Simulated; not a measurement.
# Cr2Mn4O8, PBE +U: a self-consistent calculation at fixed positions

Program: an electronic-structure code (development build), plane waves with its own PAW datasets. The cell is a known structure type with other elements put in, at an estimated volume. It was generated, and needn't be a real material.

## Input

Lengths are in Å, energies in eV and positions fractional. Keys for the starting density, mixing and convergence are left out.

```yaml
crystal:
  lattice:
    - [0.0, 5.59660458, 0.0]
    - [5.59660458, 0.0, 0.0]
    - [2.7983018, 2.7983018, -4.51679819]
  atoms:
    - { symbol: Cr, position: [0.0, 0.0, 0.0] }
    - { symbol: Cr, position: [0.75, 0.25, 0.5] }
    - { symbol: Mn, position: [0.875, 0.625, 0.75] }
    - { symbol: Mn, position: [0.375, 0.625, 0.25] }
    - { symbol: Mn, position: [0.375, 0.625, 0.75] }
    - { symbol: Mn, position: [0.375, 0.125, 0.25] }
    - { symbol: O, position: [0.613, 0.386, 0.228] }
    - { symbol: O, position: [0.136, 0.409, 0.728] }
    - { symbol: O, position: [0.159, 0.386, 0.228] }
    - { symbol: O, position: [0.136, 0.863, 0.728] }
    - { symbol: O, position: [0.137, 0.864, 0.272] }
    - { symbol: O, position: [0.614, 0.387, 0.772] }
    - { symbol: O, position: [0.591, 0.864, 0.272] }
    - { symbol: O, position: [0.614, 0.841, 0.772] }
kpoints:
  mp_grid: { grid: [4, 4, 4], shift: [0.0, 0.0, 0.0] }
magnetization:
  spin_polarized: true
scf:
  occupations: { method: fermi_dirac }
hamiltonian:
  pseudopotentials: { kind: paw }
  xc: pbe
  hubbard:
    projectors: all-electron-ortho-atomic
    sites:
      - { species: Cr, l: d, u: 2.3, j: 0.98 }
      - { species: Mn, l: d, u: 3.55, j: 0.78 }
basis:
  ecutwfc: 420
```

## Result

- Free energy: -26884.6835 eV per cell, -1920.3345 eV per atom (its zero depends on the PAW datasets)
- Energy extrapolated to zero smearing: -26884.5949 eV per cell
- Valence electrons: 136
- k-points at the start of the run: 24
- Spin: collinear
- Total spin moment of the cell: about 8.0 μB

Electrons near each atom are the smooth valence density's integral over a sphere (radii in Å: Cr 1.40, Mn 1.40, O 0.95). The spheres may overlap, only waves up to 11 Å⁻¹ are summed, and the values aren't ionic charges. The spin moments are the program's own, from other spheres that don't overlap.

| Atom | Electrons | Spin moment, μB |
|---|---|---|
| Cr 1 | 13.74 | 2.77 |
| Cr 2 | 13.74 | 2.77 |
| Mn 3 | 15.49 | -3.01 |
| Mn 4 | 15.47 | 3.34 |
| Mn 5 | 15.47 | 3.34 |
| Mn 6 | 15.49 | -3.01 |
| O 7 | 5.82 | -0.05 |
| O 8 | 5.82 | 0.03 |
| O 9 | 5.82 | 0.03 |
| O 10 | 5.82 | -0.05 |
| O 11 | 5.82 | -0.05 |
| O 12 | 5.82 | -0.05 |
| O 13 | 5.82 | 0.03 |
| O 14 | 5.82 | 0.03 |

Long-wave Fourier components of the smooth valence density, as its integral over the cell times exp(-iG·r), in electrons:

| h k l | d, Å | Re | Im |
|---|---|---|---|
| 0 1 0 | 4.758 | -9.42 | 9.42 |
| 1 0 0 | 4.758 | -9.42 | -9.42 |
| 0 1 1 | 4.758 | -9.43 | -9.43 |
| 1 0 1 | 4.758 | -9.43 | 9.43 |
| 1 1 0 | 2.977 | 19.3 | 0.00 |
| 1 -1 1 | 2.977 | 19.3 | 0.00 |
| 1 -1 -1 | 2.977 | 19.3 | 0.00 |
| 1 1 2 | 2.977 | 19.3 | 0.00 |
| 0 2 1 | 2.798 | 18.6 | 0.00 |
| 2 0 1 | 2.798 | 18.6 | 0.00 |
| 0 1 -1 | 2.652 | 21.3 | 21.3 |
| 1 0 -1 | 2.652 | 21.3 | -21.3 |
| 0 1 2 | 2.652 | 21.3 | -21.3 |
| 1 0 2 | 2.652 | 21.3 | 21.3 |

This state isn't known to be the ground state.
